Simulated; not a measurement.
# LuRh, a composed functional: a self-consistent calculation at fixed positions

Program: an electronic-structure code (development build), plane waves with its own PAW datasets. The cell matches entry 2310896 of the Crystallography Open Database, at 1.029 times its volume per atom.

## Input

Lengths are in Å, energies in eV and positions fractional. Keys for the starting density, mixing and convergence are left out.

```yaml
crystal:
  lattice:
    - [3.36389138, 0.0, 0.0]
    - [0.0, 3.36389138, 0.0]
    - [0.0, 0.0, 3.36389138]
  atoms:
    - { symbol: Lu, position: [0.0, 0.0, 0.0] }
    - { symbol: Rh, position: [0.5, 0.5, 0.5] }
kpoints:
  mp_grid: { grid: [5, 5, 5], shift: [0.0, 0.0, 0.0] }
magnetization:
  spin_polarized: false
scf:
  occupations: { method: fermi_dirac }
  lower_state_search: "off"
hamiltonian:
  pseudopotentials: { kind: paw }
  xc:
    exchange: { pbe: { weight: 1.0, kappa: 0.576, mu: 0.15 } }
    correlation: pbe
basis:
  ecutwfc: 420
```

## Result

- Free energy: -20981.1420 eV per cell, -10490.5710 eV per atom (its zero depends on the PAW datasets)
- Energy extrapolated to zero smearing: -20981.1405 eV per cell
- Valence electrons: 42
- k-points at the start of the run: 10
- Spin: not polarised

Electrons near each atom are the smooth valence density's integral over a sphere (radii in Å: Lu 1.40, Rh 1.40). The spheres may overlap, only waves up to 11 Å⁻¹ are summed, and the values aren't ionic charges.

| Atom | Electrons |
|---|---|
| Lu 1 | 23.00 |
| Rh 2 | 16.25 |

Long-wave Fourier components of the smooth valence density, as its integral over the cell times exp(-iG·r), in electrons:

| h k l | d, Å | Re | Im |
|---|---|---|---|
| 0 0 1 | 3.364 | 6.57 | 0.00 |
| 0 1 0 | 3.364 | 6.57 | 0.00 |
| 1 0 0 | 3.364 | 6.57 | 0.00 |
| 0 1 1 | 2.379 | 23.1 | 0.00 |
| 0 1 -1 | 2.379 | 23.1 | 0.00 |
| 1 0 1 | 2.379 | 23.1 | 0.00 |
| 1 0 -1 | 2.379 | 23.1 | 0.00 |
| 1 1 0 | 2.379 | 23.1 | 0.00 |
| 1 -1 0 | 2.379 | 23.1 | 0.00 |
| 1 1 1 | 1.942 | 5.90 | 0.00 |
| 1 1 -1 | 1.942 | 5.90 | 0.00 |
| 1 -1 1 | 1.942 | 5.90 | 0.00 |
| 1 -1 -1 | 1.942 | 5.90 | 0.00 |
| 0 0 2 | 1.682 | 15.0 | 0.00 |

This state isn't known to be the ground state.
